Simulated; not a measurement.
# Ag3BO3, revPBE: a self-consistent calculation at fixed positions

Program: an electronic-structure code (development build), plane waves with its own PAW datasets. The cell is strained, with displaced atoms. It was generated, and needn't be a real material.

## Input

Lengths are in Å, energies in eV and positions fractional. Keys for the starting density, mixing and convergence are left out.

```yaml
crystal:
  lattice:
    - [4.994007, 2.884409, 1.161279]
    - [-4.988768, 2.883895, 1.139626]
    - [0.002175, -5.758175, 1.124838]
  atoms:
    - { symbol: Ag, position: [0.502608, 0.498805, 0.002104] }
    - { symbol: Ag, position: [0.004954, 0.497953, 0.502279] }
    - { symbol: Ag, position: [0.505302, 0.990629, 0.50463] }
    - { symbol: B, position: [0.01181, 0.005489, 0.01655] }
    - { symbol: O, position: [0.862121, 0.13179, 0.996895] }
    - { symbol: O, position: [0.997579, 0.864168, 0.137244] }
    - { symbol: O, position: [0.164589, 0.013545, 0.869107] }
kpoints:
  mp_grid: { grid: [6, 6, 6], shift: [0.0, 0.0, 0.5] }
magnetization:
  spin_polarized: false
scf:
  occupations: { method: cold, width: 0.0699 }
  lower_state_search: "off"
hamiltonian:
  pseudopotentials: { kind: paw }
  xc: revpbe
basis:
  ecutwfc: 420
```

## Result

- Free energy: -24649.7682 eV per cell, -3521.3955 eV per atom (its zero depends on the PAW datasets)
- Energy extrapolated to zero smearing: -24649.7690 eV per cell
- Valence electrons: 78
- k-points at the start of the run: 108
- Spin: not polarised

Electrons near each atom are the smooth valence density's integral over a sphere (radii in Å: Ag 1.40, B 1.15, O 0.95). The spheres may overlap, only waves up to 11 Å⁻¹ are summed, and the values aren't ionic charges.

| Atom | Electrons |
|---|---|
| Ag 1 | 18.04 |
| Ag 2 | 18.00 |
| Ag 3 | 17.99 |
| B 4 | 5.19 |
| O 5 | 5.84 |
| O 6 | 5.89 |
| O 7 | 5.74 |

Long-wave Fourier components of the smooth valence density, as its integral over the cell times exp(-iG·r), in electrons:

| h k l | d, Å | Re | Im |
|---|---|---|---|
| 1 -1 0 | 4.991 | -7.85 | -1.31 |
| 1 0 -1 | 4.990 | -8.53 | 3.32 |
| 0 1 -1 | 4.990 | -7.85 | -4.13 |
| 1 0 0 | 3.192 | -1.81 | -0.23 |
| 0 1 0 | 3.184 | -1.05 | 0.16 |
| 0 0 1 | 3.178 | -1.03 | 0.22 |
| 2 -1 -1 | 2.882 | -14.5 | 1.96 |
| 1 -2 1 | 2.881 | -14.3 | -1.06 |
| 1 1 -2 | 2.881 | -14.6 | -0.13 |
| 1 1 -1 | 2.692 | 37.9 | 0.98 |
| 1 -1 1 | 2.686 | 38.6 | -3.19 |
| 1 -1 -1 | 2.676 | 38.6 | -0.95 |
| 2 -2 0 | 2.496 | 27.7 | -12.1 |
| 2 0 -2 | 2.495 | 29.0 | 9.38 |

This state isn't known to be the ground state.
